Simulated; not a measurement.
# Cl7Mn2Rb3, a composed functional: a self-consistent calculation at fixed positions

Program: an electronic-structure code (development build), plane waves with its own PAW datasets. The cell matches entry 1541840 of the Crystallography Open Database, at 1.027 times its volume per atom.

## Input

Lengths are in Å, energies in eV and positions fractional. Keys for the starting density, mixing and convergence are left out.

```yaml
crystal:
  lattice:
    - [-2.54739373, 2.54739373, 13.18591528]
    - [2.54739373, -2.54739373, 13.18591528]
    - [2.54739373, 2.54739373, -13.18591528]
  atoms:
    - { symbol: Cl, position: [0.0, 0.0, 0.0] }
    - { symbol: Mn, position: [0.398, 0.398, 0.0] }
    - { symbol: Mn, position: [0.602, 0.602, 0.0] }
    - { symbol: Cl, position: [0.594, 0.094, 0.5] }
    - { symbol: Cl, position: [0.094, 0.594, 0.5] }
    - { symbol: Cl, position: [0.406, 0.906, 0.5] }
    - { symbol: Cl, position: [0.906, 0.406, 0.5] }
    - { symbol: Cl, position: [0.303, 0.303, 0.0] }
    - { symbol: Cl, position: [0.697, 0.697, 0.0] }
    - { symbol: Rb, position: [0.5, 0.5, 0.0] }
    - { symbol: Rb, position: [0.18, 0.18, 0.0] }
    - { symbol: Rb, position: [0.82, 0.82, 0.0] }
kpoints:
  mp_grid: { grid: [4, 4, 5], shift: [0.0, 0.0, 0.5] }
magnetization:
  spin_polarized: false
scf:
  occupations: { method: fermi_dirac }
  lower_state_search: "off"
hamiltonian:
  pseudopotentials: { kind: paw }
  xc: { exchange: r2scan, correlation: pbe }
basis:
  ecutwfc: 500
```

## Result

- Free energy: -25237.4907 eV per cell, -2103.1242 eV per atom (its zero depends on the PAW datasets)
- Energy extrapolated to zero smearing: -25237.2901 eV per cell
- Valence electrons: 106
- k-points at the start of the run: 27
- Spin: not polarised

Electrons near each atom are the smooth valence density's integral over a sphere (radii in Å: Cl 1.28, Mn 1.40, Rb 1.40). The spheres may overlap, only waves up to 11 Å⁻¹ are summed, and the values aren't ionic charges.

| Atom | Electrons |
|---|---|
| Cl 1 | 6.17 |
| Mn 2 | 13.93 |
| Mn 3 | 13.93 |
| Cl 4 | 6.23 |
| Cl 5 | 6.23 |
| Cl 6 | 6.23 |
| Cl 7 | 6.23 |
| Cl 8 | 6.23 |
| Cl 9 | 6.23 |
| Rb 10 | 7.48 |
| Rb 11 | 7.46 |
| Rb 12 | 7.46 |

Long-wave Fourier components of the smooth valence density, as its integral over the cell times exp(-iG·r), in electrons:

| h k l | d, Å | Re | Im |
|---|---|---|---|
| 1 1 -1 | 13.186 | 12.5 | 0.00 |
| 2 2 -2 | 6.593 | -26.5 | 0.00 |
| 0 1 0 | 5.002 | -19.1 | 0.00 |
| 0 1 -1 | 5.002 | -19.1 | 0.00 |
| 1 0 0 | 5.002 | -19.1 | 0.00 |
| 1 0 -1 | 5.002 | -19.1 | 0.00 |
| 1 2 -2 | 4.408 | 5.05 | 0.00 |
| 1 2 -1 | 4.408 | 5.05 | 0.00 |
| 2 1 -2 | 4.408 | 5.05 | 0.00 |
| 2 1 -1 | 4.408 | 5.05 | 0.00 |
| 3 3 -3 | 4.395 | -11.5 | 0.00 |
| 2 3 -3 | 3.664 | 21.5 | 0.00 |
| 2 3 -2 | 3.664 | 21.5 | 0.00 |
| 3 2 -3 | 3.664 | 21.5 | 0.00 |

This state isn't known to be the ground state.
